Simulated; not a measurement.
# Os4Se8, PBE: a self-consistent calculation at fixed positions

Program: an electronic-structure code (development build), plane waves with its own PAW datasets. The cell is a known structure type with other elements put in, then strained and with its atoms displaced. It was generated, and needn't be a real material.

## Input

Lengths are in Å, energies in eV and positions fractional. Keys for the starting density, mixing and convergence are left out.

```yaml
crystal:
  lattice:
    - [5.956387, 0.258913, 0.165472]
    - [0.258913, 6.312035, 0.025676]
    - [0.165472, 0.025676, 6.067596]
  atoms:
    - { symbol: Os, position: [0.014845, 0.008221, 0.968031] }
    - { symbol: Os, position: [0.477928, 0.960767, 0.511703] }
    - { symbol: Os, position: [0.508141, 0.528797, 0.993475] }
    - { symbol: Os, position: [0.003337, 0.507227, 0.536524] }
    - { symbol: Se, position: [0.3868, 0.373906, 0.381646] }
    - { symbol: Se, position: [0.0994, 0.560874, 0.885555] }
    - { symbol: Se, position: [0.857693, 0.105347, 0.652944] }
    - { symbol: Se, position: [0.621152, 0.85957, 0.090601] }
    - { symbol: Se, position: [0.589423, 0.587546, 0.631474] }
    - { symbol: Se, position: [0.892332, 0.382861, 0.090835] }
    - { symbol: Se, position: [0.080633, 0.901909, 0.349898] }
    - { symbol: Se, position: [0.41077, 0.125039, 0.883428] }
kpoints:
  mp_grid: { grid: [3, 3, 3], shift: [0.0, 0.0, 0.5] }
magnetization:
  spin_polarized: false
scf:
  occupations: { method: fermi_dirac }
  lower_state_search: "off"
hamiltonian:
  pseudopotentials: { kind: paw }
  xc: pbe
basis:
  ecutwfc: 420
```

## Result

- Free energy: -89286.2833 eV per cell, -7440.5236 eV per atom (its zero depends on the PAW datasets)
- Energy extrapolated to zero smearing: -89286.2506 eV per cell
- Valence electrons: 192
- k-points at the start of the run: 14
- Spin: not polarised

Electrons near each atom are the smooth valence density's integral over a sphere (radii in Å: Os 1.40, Se 1.40). The spheres may overlap, only waves up to 11 Å⁻¹ are summed, and the values aren't ionic charges.

| Atom | Electrons |
|---|---|
| Os 1 | 15.04 |
| Os 2 | 14.73 |
| Os 3 | 15.14 |
| Os 4 | 14.87 |
| Se 5 | 15.12 |
| Se 6 | 15.67 |
| Se 7 | 15.31 |
| Se 8 | 15.24 |
| Se 9 | 15.46 |
| Se 10 | 15.45 |
| Se 11 | 15.09 |
| Se 12 | 15.20 |

Long-wave Fourier components of the smooth valence density, as its integral over the cell times exp(-iG·r), in electrons:

| h k l | d, Å | Re | Im |
|---|---|---|---|
| 0 1 0 | 6.295 | -4.12 | -0.72 |
| 0 0 1 | 6.061 | 8.64 | 12.0 |
| 1 0 0 | 5.934 | -1.08 | 2.51 |
| 1 1 0 | 4.511 | -1.90 | -3.20 |
| 0 1 1 | 4.376 | 3.46 | -4.81 |
| 1 0 1 | 4.361 | -1.45 | 3.53 |
| 0 1 -1 | 4.356 | -5.94 | 1.57 |
| 1 -1 0 | 4.147 | 4.17 | 6.19 |
| 1 0 -1 | 4.129 | 8.46 | 5.32 |
| 1 1 1 | 3.699 | -1.87 | -8.25 |
| 1 1 -1 | 3.543 | -1.89 | -4.15 |
| 1 -1 1 | 3.480 | -4.72 | -2.88 |
| 1 -1 -1 | 3.368 | 7.20 | 11.5 |
| 0 2 0 | 3.147 | 54.6 | 3.26 |

This state isn't known to be the ground state.
